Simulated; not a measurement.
# Zn2Y2, PBE: a self-consistent calculation at fixed positions

Program: an electronic-structure code (development build), plane waves with its own PAW datasets. The cell is strained, with displaced atoms. It was generated, and needn't be a real material.

## Input

Lengths are in Å, energies in eV and positions fractional. Keys for the starting density, mixing and convergence are left out.

```yaml
crystal:
  lattice:
    - [3.587148, -0.009196, -3.550572]
    - [-0.010269, 3.544707, -0.001073]
    - [3.588953, -0.011342, 3.552377]
  atoms:
    - { symbol: Zn, position: [0.004115, 0.473137, 0.491923] }
    - { symbol: Zn, position: [0.469404, 0.50891, 0.977141] }
    - { symbol: "Y", position: [0.01255, 0.981492, 0.993774] }
    - { symbol: "Y", position: [0.50815, 0.039353, 0.472652] }
kpoints:
  mp_grid: { grid: [4, 5, 4], shift: [0.5, 0.0, 0.0] }
magnetization:
  spin_polarized: false
scf:
  occupations: { method: gaussian, width: 0.1025 }
  lower_state_search: "off"
hamiltonian:
  pseudopotentials: { kind: paw }
  xc: pbe
basis:
  ecutwfc: 420
```

## Result

- Free energy: -14336.7427 eV per cell, -3584.1857 eV per atom (its zero depends on the PAW datasets)
- Energy extrapolated to zero smearing: -14336.7256 eV per cell
- Valence electrons: 46
- k-points at the start of the run: 40
- Spin: not polarised

Electrons near each atom are the smooth valence density's integral over a sphere (radii in Å: Zn 1.40, Y 1.40). The spheres may overlap, only waves up to 11 Å⁻¹ are summed, and the values aren't ionic charges.

| Atom | Electrons |
|---|---|
| Zn 1 | 11.27 |
| Zn 2 | 11.28 |
| Y 3 | 8.90 |
| Y 4 | 8.88 |

Long-wave Fourier components of the smooth valence density, as its integral over the cell times exp(-iG·r), in electrons:

| h k l | d, Å | Re | Im |
|---|---|---|---|
| 0 0 1 | 5.049 | 0.02 | -0.10 |
| 1 0 0 | 5.047 | 0.18 | -2.51 |
| 1 0 1 | 3.588 | -5.51 | -2.80 |
| 1 0 -1 | 3.551 | -6.17 | -1.88 |
| 0 1 0 | 3.545 | -6.11 | -1.85 |
| 0 1 -1 | 2.907 | 0.52 | 5.03 |
| 1 -1 0 | 2.906 | -0.10 | 1.69 |
| 1 1 0 | 2.896 | 0.23 | 1.58 |
| 0 1 1 | 2.895 | -0.22 | 2.25 |
| 1 -1 1 | 2.529 | 22.5 | 2.66 |
| 0 0 2 | 2.525 | 22.9 | 4.64 |
| 2 0 0 | 2.523 | 22.8 | 1.38 |
| 1 1 1 | 2.514 | 22.9 | 3.34 |
| 1 1 -1 | 2.510 | 22.9 | -1.23 |

This state isn't known to be the ground state.
